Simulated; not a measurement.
# SrS, PBE0: a self-consistent calculation at fixed positions

Program: an electronic-structure code (development build), plane waves with its own PAW datasets. The cell is a known structure type with other elements put in, at an estimated volume. It was generated, and needn't be a real material.

## Input

Lengths are in Å, energies in eV and positions fractional. Keys for the starting density, mixing and convergence are left out.

```yaml
crystal:
  lattice:
    - [0.0, 3.016303, 3.016303]
    - [3.016303, 0.0, 3.016303]
    - [3.016303, 3.016303, 0.0]
  atoms:
    - { symbol: Sr, position: [0.0, 0.0, 0.0] }
    - { symbol: S, position: [0.5, 0.5, 0.5] }
kpoints:
  mp_grid: { grid: [3, 3, 3], shift: [0, 0, 0] }
magnetization:
  spin_polarized: false
scf:
  occupations: { method: fermi_dirac }
hamiltonian:
  pseudopotentials: { kind: paw }
  xc: pbe0
basis:
  ecutwfc: 420
```

## Result

The hybrid ran on the mesh above. Its free energy and density were then corrected to a 5×5×5 mesh, by adding the change that a PBE run showed between the two meshes.

- Free energy: -4453.9734 eV per cell, -2226.9867 eV per atom (its zero depends on the PAW datasets)
- Valence electrons: 16
- k-points at the start of the run: 4
- Spin: not polarised

Electrons near each atom are the smooth valence density's integral over a sphere (radii in Å: Sr 1.40, S 1.32). The spheres may overlap, only waves up to 11 Å⁻¹ are summed, and the values aren't ionic charges.

| Atom | Electrons |
|---|---|
| Sr 1 | 8.02 |
| S 2 | 5.39 |

Long-wave Fourier components of the smooth valence density, as its integral over the cell times exp(-iG·r), in electrons:

| h k l | d, Å | Re | Im |
|---|---|---|---|
| 0 0 1 | 3.483 | 2.01 | 0.00 |
| 0 1 0 | 3.483 | 2.01 | 0.00 |
| 1 0 0 | 3.483 | 2.01 | 0.00 |
| 1 1 1 | 3.483 | 2.01 | 0.00 |
| 0 1 1 | 3.016 | 7.42 | 0.00 |
| 1 0 1 | 3.016 | 7.42 | 0.00 |
| 1 1 0 | 3.016 | 7.42 | 0.00 |
| 0 1 -1 | 2.133 | 3.69 | 0.00 |
| 1 0 -1 | 2.133 | 3.69 | 0.00 |
| 1 1 2 | 2.133 | 3.69 | 0.00 |
| 1 2 1 | 2.133 | 3.69 | 0.00 |
| 1 -1 0 | 2.133 | 3.69 | 0.00 |
| 2 1 1 | 2.133 | 3.69 | 0.00 |
| 1 1 -1 | 1.819 | 1.41 | 0.00 |

This state isn't known to be the ground state.
